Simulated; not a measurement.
# Hg4, r2SCAN: a self-consistent calculation at fixed positions

Program: an electronic-structure code (development build), plane waves with its own PAW datasets. The cell is disordered. It was generated, and needn't be a real material.

## Input

Lengths are in Å, energies in eV and positions fractional. Keys for the starting density, mixing and convergence are left out.

```yaml
crystal:
  lattice:
    - [4.537842, 0.030888, -0.176312]
    - [-1.055399, 5.182132, -0.072322]
    - [-0.735694, 0.199074, 4.278849]
  atoms:
    - { symbol: Hg, position: [0.435863, 0.407485, 0.477273] }
    - { symbol: Hg, position: [0.868704, 0.044125, 0.53047] }
    - { symbol: Hg, position: [0.432507, 0.85968, 0.949189] }
    - { symbol: Hg, position: [0.878507, 0.503926, 0.060203] }
kpoints:
  mp_grid: { grid: [4, 4, 4], shift: [0.5, 0.5, 0.5] }
magnetization:
  spin_polarized: false
scf:
  occupations: { method: fermi_dirac }
  lower_state_search: "off"
hamiltonian:
  pseudopotentials: { kind: paw }
  xc: r2scan
basis:
  ecutwfc: 500
```

## Result

- Free energy: -55310.9855 eV per cell, -13827.7464 eV per atom (its zero depends on the PAW datasets)
- Energy extrapolated to zero smearing: -55310.9635 eV per cell
- Valence electrons: 80
- k-points at the start of the run: 32
- Spin: not polarised

Electrons near each atom are the smooth valence density's integral over a sphere (radii in Å: Hg 1.40). The spheres may overlap, only waves up to 11 Å⁻¹ are summed, and the values aren't ionic charges.

| Atom | Electrons |
|---|---|
| Hg 1 | 18.61 |
| Hg 2 | 18.59 |
| Hg 3 | 18.59 |
| Hg 4 | 18.61 |

Long-wave Fourier components of the smooth valence density, as its integral over the cell times exp(-iG·r), in electrons:

| h k l | d, Å | Re | Im |
|---|---|---|---|
| 0 1 0 | 5.189 | -4.00 | -0.44 |
| 1 0 0 | 4.368 | -6.77 | 9.80 |
| 0 0 1 | 4.250 | -1.44 | -0.11 |
| 1 -1 0 | 3.691 | -2.41 | 6.47 |
| 1 0 -1 | 3.403 | -1.90 | 2.91 |
| 0 1 1 | 3.332 | -9.51 | 33.1 |
| 0 1 -1 | 3.246 | -2.43 | 9.29 |
| 1 -1 -1 | 3.087 | -29.9 | -11.1 |
| 1 1 0 | 3.076 | 5.18 | -3.64 |
| 1 0 1 | 2.783 | 2.79 | -4.39 |
| 1 1 -1 | 2.653 | -26.8 | -35.2 |
| 0 2 0 | 2.594 | 22.4 | 14.5 |
| 1 -1 1 | 2.560 | -37.9 | -10.9 |
| 1 -2 0 | 2.435 | -0.78 | 34.3 |

This state isn't known to be the ground state.
